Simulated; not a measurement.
# Se6, r2SCAN: a self-consistent calculation at fixed positions

Program: an electronic-structure code (development build), plane waves with its own PAW datasets. The cell is a slab in vacuum. It was generated, and needn't be a real material.

## Input

Lengths are in Å, energies in eV and positions fractional. Keys for the starting density, mixing and convergence are left out.

```yaml
crystal:
  lattice:
    - [7.00614, 0.0, 0.0]
    - [-2.944395, 6.316949, 0.0]
    - [0.0, 0.0, 20.79735974]
  atoms:
    - { symbol: Se, position: [0.556251, 0.438366, 0.56248641] }
    - { symbol: Se, position: [0.758804, 0.103397, 0.40870573] }
    - { symbol: Se, position: [0.929588, 0.699469, 0.43884111] }
    - { symbol: Se, position: [0.920273, 0.024919, 0.59129428] }
    - { symbol: Se, position: [0.402463, 0.094123, 0.53923211] }
    - { symbol: Se, position: [0.233893, 0.501614, 0.52865435] }
kpoints:
  mp_grid: { grid: [3, 3, 1], shift: [0.0, 0.5, 0.0] }
magnetization:
  spin_polarized: false
scf:
  occupations: { method: fermi_dirac, width: 0.0297 }
  lower_state_search: "off"
hamiltonian:
  pseudopotentials: { kind: paw }
  xc: r2scan
efield:
  axis: 3
  dipole_correction: true
basis:
  ecutwfc: 500
```

## Result

- Free energy: -32859.8476 eV per cell, -5476.6413 eV per atom (its zero depends on the PAW datasets)
- Energy extrapolated to zero smearing: -32859.8200 eV per cell
- Valence electrons: 96
- k-points at the start of the run: 5
- Spin: not polarised

Electrons near each atom are the smooth valence density's integral over a sphere (radii in Å: Se 1.40). The spheres may overlap, only waves up to 11 Å⁻¹ are summed, and the values aren't ionic charges.

| Atom | Electrons |
|---|---|
| Se 1 | 14.86 |
| Se 2 | 14.44 |
| Se 3 | 14.44 |
| Se 4 | 14.47 |
| Se 5 | 14.78 |
| Se 6 | 14.57 |

Long-wave Fourier components of the smooth valence density, as its integral over the cell times exp(-iG·r), in electrons:

| h k l | d, Å | Re | Im |
|---|---|---|---|
| 0 0 1 | 20.797 | -86.9 | 6.78 |
| 0 0 2 | 10.399 | 62.5 | -12.8 |
| 0 0 3 | 6.933 | -30.5 | 17.4 |
| 1 0 0 | 6.350 | 2.77 | 9.78 |
| 0 1 0 | 6.317 | 5.55 | -10.6 |
| 1 0 1 | 6.073 | 8.01 | -12.1 |
| 1 0 -1 | 6.073 | -10.0 | 0.12 |
| 0 1 1 | 6.044 | 2.98 | 7.61 |
| 0 1 -1 | 6.044 | -8.20 | 10.6 |
| 1 -1 0 | 5.893 | 8.86 | -2.21 |
| 1 -1 1 | 5.670 | -6.81 | 15.6 |
| 1 -1 -1 | 5.670 | -8.25 | -8.52 |
| 1 0 2 | 5.420 | -19.5 | 8.53 |
| 1 0 -2 | 5.420 | 12.5 | -16.1 |

This state isn't known to be the ground state.
